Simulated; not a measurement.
# BaSnAg2S4, PBE: a self-consistent calculation at fixed positions

Program: an electronic-structure code (development build), plane waves with its own PAW datasets. The cell is strained, with displaced atoms. It was generated, and needn't be a real material.

## Input

Lengths are in Å, energies in eV and positions fractional. Keys for the starting density, mixing and convergence are left out.

```yaml
crystal:
  lattice:
    - [-3.635902, 4.179441, 3.442121]
    - [3.523129, -4.228883, 3.383408]
    - [3.571031, 4.171923, -3.500673]
  atoms:
    - { symbol: Ba, position: [0.9904, 0.982987, 0.987293] }
    - { symbol: Sn, position: [0.479406, 0.981874, 0.48306] }
    - { symbol: Ag, position: [0.197683, 0.500888, 0.710511] }
    - { symbol: Ag, position: [0.79253, 0.493555, 0.27779] }
    - { symbol: S, position: [0.511045, 0.371401, 0.4975] }
    - { symbol: S, position: [0.875768, 0.007275, 0.473494] }
    - { symbol: S, position: [0.470396, 0.991642, 0.865068] }
    - { symbol: S, position: [0.159449, 0.607131, 0.149603] }
kpoints:
  mp_grid: { grid: [4, 4, 4], shift: [0.5, 0.5, 0.5] }
magnetization:
  spin_polarized: false
scf:
  occupations: { method: fermi_dirac }
  lower_state_search: "off"
hamiltonian:
  pseudopotentials: { kind: paw }
  xc: pbe
basis:
  ecutwfc: 420
```

## Result

- Free energy: -30768.6217 eV per cell, -3846.0777 eV per atom (its zero depends on the PAW datasets)
- Energy extrapolated to zero smearing: -30768.6212 eV per cell
- Valence electrons: 86
- k-points at the start of the run: 32
- Spin: not polarised

Electrons near each atom are the smooth valence density's integral over a sphere (radii in Å: Ba 1.40, Sn 1.40, Ag 1.40, S 1.32). The spheres may overlap, only waves up to 11 Å⁻¹ are summed, and the values aren't ionic charges.

| Atom | Electrons |
|---|---|
| Ba 1 | 7.32 |
| Sn 2 | 12.55 |
| Ag 3 | 18.06 |
| Ag 4 | 17.98 |
| S 5 | 5.35 |
| S 6 | 5.33 |
| S 7 | 5.35 |
| S 8 | 5.56 |

Long-wave Fourier components of the smooth valence density, as the integral over the cell of the density times exp(-iG·r), in electrons:

| h k l | d, Å | Re | Im |
|---|---|---|---|
| 1 -1 0 | 5.448 | -18.0 | 0.12 |
| 0 0 1 | 5.362 | -15.0 | -2.05 |
| 0 1 -1 | 5.321 | 0.54 | -0.30 |
| 1 0 0 | 5.245 | 1.69 | -1.94 |
| 1 0 -1 | 5.000 | -13.1 | -0.18 |
| 0 1 0 | 4.837 | -12.7 | 0.91 |
| 1 -1 1 | 4.175 | -18.8 | 0.30 |
| 1 -1 -1 | 3.545 | 31.3 | -1.23 |
| 1 1 -1 | 3.411 | 30.3 | 2.04 |
| 2 -1 0 | 3.206 | 34.0 | 11.4 |
| 0 1 -2 | 3.204 | 35.4 | -11.3 |
| 1 -2 1 | 3.194 | 33.6 | -8.98 |
| 1 0 1 | 3.127 | 33.0 | -3.61 |
| 2 -1 -1 | 2.987 | 6.28 | -5.61 |

This state isn't known to be the ground state.
